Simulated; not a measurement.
# Zn4Tb4, LDA: a self-consistent calculation at fixed positions

Program: an electronic-structure code (development build), plane waves with its own PAW datasets. The cell is strained, with displaced atoms. It was generated, and needn't be a real material.

## Input

Lengths are in Å, energies in eV and positions fractional. Keys for the starting density, mixing and convergence are left out.

```yaml
crystal:
  lattice:
    - [7.265186, -0.024809, -0.033433]
    - [-0.024809, 7.278665, 0.005549]
    - [-0.016717, 0.002774, 3.638638]
  atoms:
    - { symbol: Zn, position: [0.197373, 0.208397, 0.536119] }
    - { symbol: Zn, position: [0.224917, 0.734857, 0.539861] }
    - { symbol: Zn, position: [0.744941, 0.245015, 0.561657] }
    - { symbol: Zn, position: [0.700213, 0.77772, 0.424168] }
    - { symbol: Tb, position: [0.98177, 0.967458, 0.987643] }
    - { symbol: Tb, position: [0.952023, 0.561125, 0.952449] }
    - { symbol: Tb, position: [0.514737, 0.973616, 0.027757] }
    - { symbol: Tb, position: [0.498508, 0.514319, 0.140965] }
kpoints:
  mp_grid: { grid: [3, 3, 5], shift: [0.0, 0.5, 0.0] }
magnetization:
  spin_polarized: false
scf:
  occupations: { method: fermi_dirac }
  lower_state_search: "off"
hamiltonian:
  pseudopotentials: { kind: paw }
  xc: lda
basis:
  ecutwfc: 420
```

## Result

- Free energy: -51902.0341 eV per cell, -6487.7543 eV per atom (its zero depends on the PAW datasets)
- Energy extrapolated to zero smearing: -51900.4527 eV per cell
- Valence electrons: 124
- k-points at the start of the run: 23
- Spin: not polarised

Electrons near each atom are the smooth valence density's integral over a sphere (radii in Å: Zn 1.40, Tb 1.40). The spheres may overlap, only waves up to 11 Å⁻¹ are summed, and the values aren't ionic charges.

| Atom | Electrons |
|---|---|
| Zn 1 | 11.06 |
| Zn 2 | 11.25 |
| Zn 3 | 11.14 |
| Zn 4 | 11.60 |
| Tb 5 | 16.96 |
| Tb 6 | 16.94 |
| Tb 7 | 16.99 |
| Tb 8 | 16.90 |

Long-wave Fourier components of the smooth valence density, as its integral over the cell times exp(-iG·r), in electrons:

| h k l | d, Å | Re | Im |
|---|---|---|---|
| 0 1 0 | 7.279 | 4.87 | 14.5 |
| 1 0 0 | 7.265 | 0.79 | 8.71 |
| 1 -1 0 | 5.160 | 2.71 | -0.77 |
| 1 1 0 | 5.124 | 0.77 | -0.23 |
| 0 2 0 | 3.639 | 11.9 | -5.84 |
| 0 0 1 | 3.639 | 12.3 | -3.99 |
| 2 0 0 | 3.632 | 17.0 | -6.43 |
| 1 0 -1 | 3.265 | -1.39 | -11.4 |
| 1 -2 0 | 3.263 | 1.51 | 11.7 |
| 2 -1 0 | 3.259 | 0.33 | -17.9 |
| 0 1 1 | 3.256 | 9.09 | 14.6 |
| 0 1 -1 | 3.253 | -4.48 | 5.23 |
| 1 2 0 | 3.245 | -11.6 | -3.73 |
| 1 0 1 | 3.241 | 5.66 | 25.1 |

This state isn't known to be the ground state.
